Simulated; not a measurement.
# Bi2Mg2Ba, HSE06 with spin-orbit coupling: a self-consistent calculation at fixed positions

Program: an electronic-structure code (development build), plane waves with its own PAW datasets. The cell is strained, with displaced atoms. It was generated, and needn't be a real material.

## Input

Lengths are in Å, energies in eV and positions fractional. Keys for the starting density, mixing and convergence are left out.

```yaml
crystal:
  lattice:
    - [2.493778, 4.316353, -0.00142]
    - [-2.477272, 4.306824, -0.011617]
    - [0.017246, -0.012731, 8.541532]
  atoms:
    - { symbol: Bi, position: [0.327858, 0.282791, 0.267083] }
    - { symbol: Bi, position: [0.654397, 0.684102, 0.703591] }
    - { symbol: Mg, position: [0.373559, 0.30823, 0.616118] }
    - { symbol: Mg, position: [0.664424, 0.71213, 0.36168] }
    - { symbol: Ba, position: [0.989569, 0.009445, 0.015344] }
kpoints:
  mp_grid: { grid: [3, 3, 1], shift: [0, 0, 0] }
magnetization:
  noncollinear: true
  spin_orbit: true
scf:
  occupations: { method: fermi_dirac }
hamiltonian:
  pseudopotentials: { kind: paw_fr }
  xc: hse06
basis:
  ecutwfc: 420
```

## Result

The hybrid ran on the mesh above. Its free energy and density were then corrected to a 4×4×2 mesh, by adding the change that a PBE run showed between the two meshes.

- Free energy: -34629.4960 eV per cell, -6925.8992 eV per atom (its zero depends on the PAW datasets)
- Valence electrons: 60
- k-points at the start of the run: 5
- Spin: spinor wavefunctions, with every site's spin moment under 0.01 μB

Electrons near each atom are the smooth valence density's integral over a sphere (radii in Å: Bi 1.40, Mg 1.40, Ba 1.40). The spheres may overlap, only waves up to 11 Å⁻¹ are summed, and the values aren't ionic charges.

| Atom | Electrons |
|---|---|
| Bi 1 | 13.11 |
| Bi 2 | 13.04 |
| Mg 3 | 8.80 |
| Mg 4 | 8.88 |
| Ba 5 | 7.31 |

Long-wave Fourier components of the smooth valence density, as the integral over the cell of the density times exp(-iG·r), in electrons:

| h k l | d, Å | Re | Im |
|---|---|---|---|
| 0 0 1 | 8.541 | -10.1 | -2.19 |
| 1 0 0 | 4.314 | -15.5 | 0.88 |
| 1 1 0 | 4.312 | -17.7 | -0.57 |
| 0 1 0 | 4.300 | -5.80 | -0.74 |
| 0 0 2 | 4.271 | -14.7 | -4.82 |
| 1 0 1 | 3.854 | 5.69 | -3.08 |
| 1 1 -1 | 3.854 | 7.49 | -4.14 |
| 0 1 -1 | 3.848 | 17.6 | 1.41 |
| 1 0 -1 | 3.847 | 21.6 | 0.49 |
| 1 1 1 | 3.844 | 18.9 | 4.26 |
| 0 1 1 | 3.833 | 1.43 | -4.11 |
| 1 1 -2 | 3.039 | 7.05 | 3.97 |
| 1 0 2 | 3.038 | 5.11 | 2.46 |
| 0 1 -2 | 3.038 | 15.4 | -2.15 |

This state isn't known to be the ground state.
